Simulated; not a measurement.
# Sr4Au4Bi4, a composed functional: a self-consistent calculation at fixed positions

Program: an electronic-structure code (development build), plane waves with its own PAW datasets. The cell is strained, with displaced atoms. It was generated, and needn't be a real material.

## Input

Lengths are in Å, energies in eV and positions fractional. Keys for the starting density, mixing and convergence are left out.

```yaml
crystal:
  lattice:
    - [7.281194, 4.17768, 0.034607]
    - [-2.492456, 4.290942, 0.077465]
    - [-0.038777, 0.139477, 9.13839]
  atoms:
    - { symbol: Sr, position: [0.163558, 0.507239, 0.245875] }
    - { symbol: Sr, position: [0.673299, 0.998781, 0.249373] }
    - { symbol: Sr, position: [0.331762, 0.005091, 0.75096] }
    - { symbol: Sr, position: [0.828414, 0.501374, 0.750599] }
    - { symbol: Au, position: [0.998458, 0.00179, 0.000255] }
    - { symbol: Au, position: [0.503204, 0.491646, 0.002393] }
    - { symbol: Au, position: [0.999364, 0.997717, 0.497215] }
    - { symbol: Au, position: [0.499643, 0.491721, 0.499881] }
    - { symbol: Bi, position: [0.16624, 0.502012, 0.753105] }
    - { symbol: Bi, position: [0.662852, 0.98609, 0.753559] }
    - { symbol: Bi, position: [0.334956, 0.000673, 0.250766] }
    - { symbol: Bi, position: [0.833543, 0.500462, 0.249963] }
kpoints:
  mp_grid: { grid: [2, 4, 2], shift: [0.0, 0.5, 0.0] }
magnetization:
  spin_polarized: false
scf:
  occupations: { method: fermi_dirac, width: 0.1032 }
  lower_state_search: "off"
hamiltonian:
  pseudopotentials: { kind: paw }
  xc: { exchange: r2scan, correlation: pbe }
basis:
  ecutwfc: 500
```

## Result

- Free energy: -116498.6960 eV per cell, -9708.2247 eV per atom (its zero depends on the PAW datasets)
- Energy extrapolated to zero smearing: -116498.6324 eV per cell
- Valence electrons: 176
- k-points at the start of the run: 8
- Spin: not polarised

Electrons near each atom are the smooth valence density's integral over a sphere (radii in Å: Sr 1.40, Au 1.40, Bi 1.40). The spheres may overlap, only waves up to 11 Å⁻¹ are summed, and the values aren't ionic charges.

| Atom | Electrons |
|---|---|
| Sr 1 | 8.21 |
| Sr 2 | 8.22 |
| Sr 3 | 8.22 |
| Sr 4 | 8.21 |
| Au 5 | 17.65 |
| Au 6 | 17.64 |
| Au 7 | 17.64 |
| Au 8 | 17.64 |
| Bi 9 | 13.02 |
| Bi 10 | 13.03 |
| Bi 11 | 13.01 |
| Bi 12 | 13.04 |

Long-wave Fourier components of the smooth valence density, as the integral over the cell of the density times exp(-iG·r), in electrons:

| h k l | d, Å | Re | Im |
|---|---|---|---|
| 0 0 1 | 9.135 | 0.87 | -0.63 |
| 1 0 0 | 8.394 | -0.05 | 0.83 |
| 1 0 1 | 6.206 | 0.47 | -0.37 |
| 1 0 -1 | 6.156 | -0.27 | 1.15 |
| 0 1 0 | 4.960 | 0.01 | -0.25 |
| 0 0 2 | 4.567 | -10.6 | 0.81 |
| 0 1 1 | 4.417 | -0.76 | -0.47 |
| 0 1 -1 | 4.304 | 0.46 | -0.25 |
| 1 -1 0 | 4.281 | 26.2 | -1.73 |
| 1 1 0 | 4.260 | 24.6 | 1.25 |
| 2 0 0 | 4.197 | 25.4 | -0.39 |
| 1 0 2 | 4.026 | -0.10 | 0.89 |
| 1 0 -2 | 3.998 | 0.21 | -0.35 |
| 1 -1 -1 | 3.910 | 13.9 | 0.15 |

This state isn't known to be the ground state.
